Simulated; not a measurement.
# Fe2Dy4, PBE: a self-consistent calculation at fixed positions

Program: an electronic-structure code (development build), plane waves with its own PAW datasets. The cell is a known structure type with other elements put in, then strained and with its atoms displaced. It was generated, and needn't be a real material.

## Input

Lengths are in Å, energies in eV and positions fractional. Keys for the starting density, mixing and convergence are left out.

```yaml
crystal:
  lattice:
    - [-3.587923, 3.616574, 3.144011]
    - [3.595531, -3.59428, 3.127254]
    - [3.564486, 3.570843, -3.118573]
  atoms:
    - { symbol: Fe, position: [0.263725, 0.265581, 0.010602] }
    - { symbol: Fe, position: [0.746816, 0.760301, 0.993545] }
    - { symbol: Dy, position: [0.691714, 0.189011, 0.867861] }
    - { symbol: Dy, position: [0.177365, 0.324066, 0.490976] }
    - { symbol: Dy, position: [0.309109, 0.817525, 0.1572] }
    - { symbol: Dy, position: [0.823573, 0.681668, 0.490637] }
kpoints:
  mp_grid: { grid: [4, 4, 4], shift: [0.5, 0.0, 0.5] }
magnetization:
  spin_polarized: false
scf:
  occupations: { method: fermi_dirac }
  lower_state_search: "off"
hamiltonian:
  pseudopotentials: { kind: paw }
  xc: pbe
basis:
  ecutwfc: 420
```

## Result

- Free energy: -51366.8087 eV per cell, -8561.1348 eV per atom (its zero depends on the PAW datasets)
- Energy extrapolated to zero smearing: -51365.2280 eV per cell
- Valence electrons: 112
- k-points at the start of the run: 32
- Spin: not polarised

Electrons near each atom are the smooth valence density's integral over a sphere (radii in Å: Fe 1.40, Dy 1.40). The spheres may overlap, only waves up to 11 Å⁻¹ are summed, and the values aren't ionic charges.

| Atom | Electrons |
|---|---|
| Fe 1 | 15.38 |
| Fe 2 | 15.38 |
| Dy 3 | 17.89 |
| Dy 4 | 17.89 |
| Dy 5 | 17.88 |
| Dy 6 | 17.88 |

Long-wave Fourier components of the smooth valence density, as its integral over the cell times exp(-iG·r), in electrons:

| h k l | d, Å | Re | Im |
|---|---|---|---|
| 1 -1 0 | 5.089 | 15.7 | 1.09 |
| 0 0 1 | 5.056 | 15.6 | -3.90 |
| 1 0 0 | 4.742 | 1.20 | 0.04 |
| 0 1 0 | 4.723 | -1.76 | 0.03 |
| 1 0 -1 | 4.712 | 2.26 | 2.14 |
| 0 1 -1 | 4.709 | -0.67 | -2.04 |
| 1 -1 1 | 3.594 | -10.6 | 0.70 |
| 1 -1 -1 | 3.580 | -8.92 | 0.70 |
| 1 1 -1 | 3.136 | 28.4 | 1.77 |
| 2 -1 0 | 2.871 | 30.1 | 0.39 |
| 1 0 1 | 2.861 | -36.6 | 1.42 |
| 2 -1 -1 | 2.861 | -38.0 | -0.18 |
| 1 -2 1 | 2.858 | 36.5 | 1.91 |
| 1 -2 0 | 2.858 | -33.9 | -1.14 |

This state isn't known to be the ground state.
